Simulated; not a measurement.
# Rh4Ho4, PBE: a self-consistent calculation at fixed positions

Program: an electronic-structure code (development build), plane waves with its own PAW datasets. The cell is strained, with displaced atoms. It was generated, and needn't be a real material.

## Input

Lengths are in Å, energies in eV and positions fractional. Keys for the starting density, mixing and convergence are left out.

```yaml
crystal:
  lattice:
    - [3.419554, -0.040107, -3.459924]
    - [-0.028657, 6.924994, 0.051558]
    - [3.312105, 0.01145, 3.352475]
  atoms:
    - { symbol: Rh, position: [0.992306, 0.259086, 0.502565] }
    - { symbol: Rh, position: [0.005934, 0.758449, 0.502147] }
    - { symbol: Rh, position: [0.505204, 0.254393, 0.010017] }
    - { symbol: Rh, position: [0.506945, 0.756813, 0.988267] }
    - { symbol: Ho, position: [0.021298, 0.00406, 0.988962] }
    - { symbol: Ho, position: [0.991045, 0.503929, 0.015123] }
    - { symbol: Ho, position: [0.513267, 0.993854, 0.501488] }
    - { symbol: Ho, position: [0.492351, 0.498183, 0.504367] }
kpoints:
  mp_grid: { grid: [4, 3, 4], shift: [0.5, 0.5, 0.5] }
magnetization:
  spin_polarized: false
scf:
  occupations: { method: fermi_dirac }
  lower_state_search: "off"
hamiltonian:
  pseudopotentials: { kind: paw }
  xc: pbe
basis:
  ecutwfc: 420
```

## Result

- Free energy: -70884.5065 eV per cell, -8860.5633 eV per atom (its zero depends on the PAW datasets)
- Energy extrapolated to zero smearing: -70883.1543 eV per cell
- Valence electrons: 152
- k-points at the start of the run: 24
- Spin: not polarised

Electrons near each atom are the smooth valence density's integral over a sphere (radii in Å: Rh 1.40, Ho 1.40). The spheres may overlap, only waves up to 11 Å⁻¹ are summed, and the values aren't ionic charges.

| Atom | Electrons |
|---|---|
| Rh 1 | 16.20 |
| Rh 2 | 16.20 |
| Rh 3 | 16.20 |
| Rh 4 | 16.21 |
| Ho 5 | 19.08 |
| Ho 6 | 19.08 |
| Ho 7 | 19.09 |
| Ho 8 | 19.08 |

Long-wave Fourier components of the smooth valence density, as its integral over the cell times exp(-iG·r), in electrons:

| h k l | d, Å | Re | Im |
|---|---|---|---|
| 0 1 0 | 6.924 | 0.16 | 0.49 |
| 1 0 0 | 4.864 | -0.11 | 0.51 |
| 0 0 1 | 4.712 | -0.17 | 0.76 |
| 1 -1 0 | 4.011 | -1.16 | -0.56 |
| 1 1 0 | 3.950 | 0.51 | -1.40 |
| 0 1 1 | 3.904 | -1.38 | 1.91 |
| 0 1 -1 | 3.887 | 1.95 | -2.83 |
| 0 2 0 | 3.462 | 11.6 | 4.34 |
| 1 0 -1 | 3.405 | 11.0 | -0.18 |
| 1 0 1 | 3.365 | 11.4 | -1.58 |
| 1 -1 -1 | 3.073 | 2.41 | -7.22 |
| 1 1 -1 | 3.038 | -2.89 | -6.33 |
| 1 -1 1 | 3.036 | -0.72 | -2.22 |
| 1 1 1 | 3.017 | 0.30 | -1.56 |

This state isn't known to be the ground state.
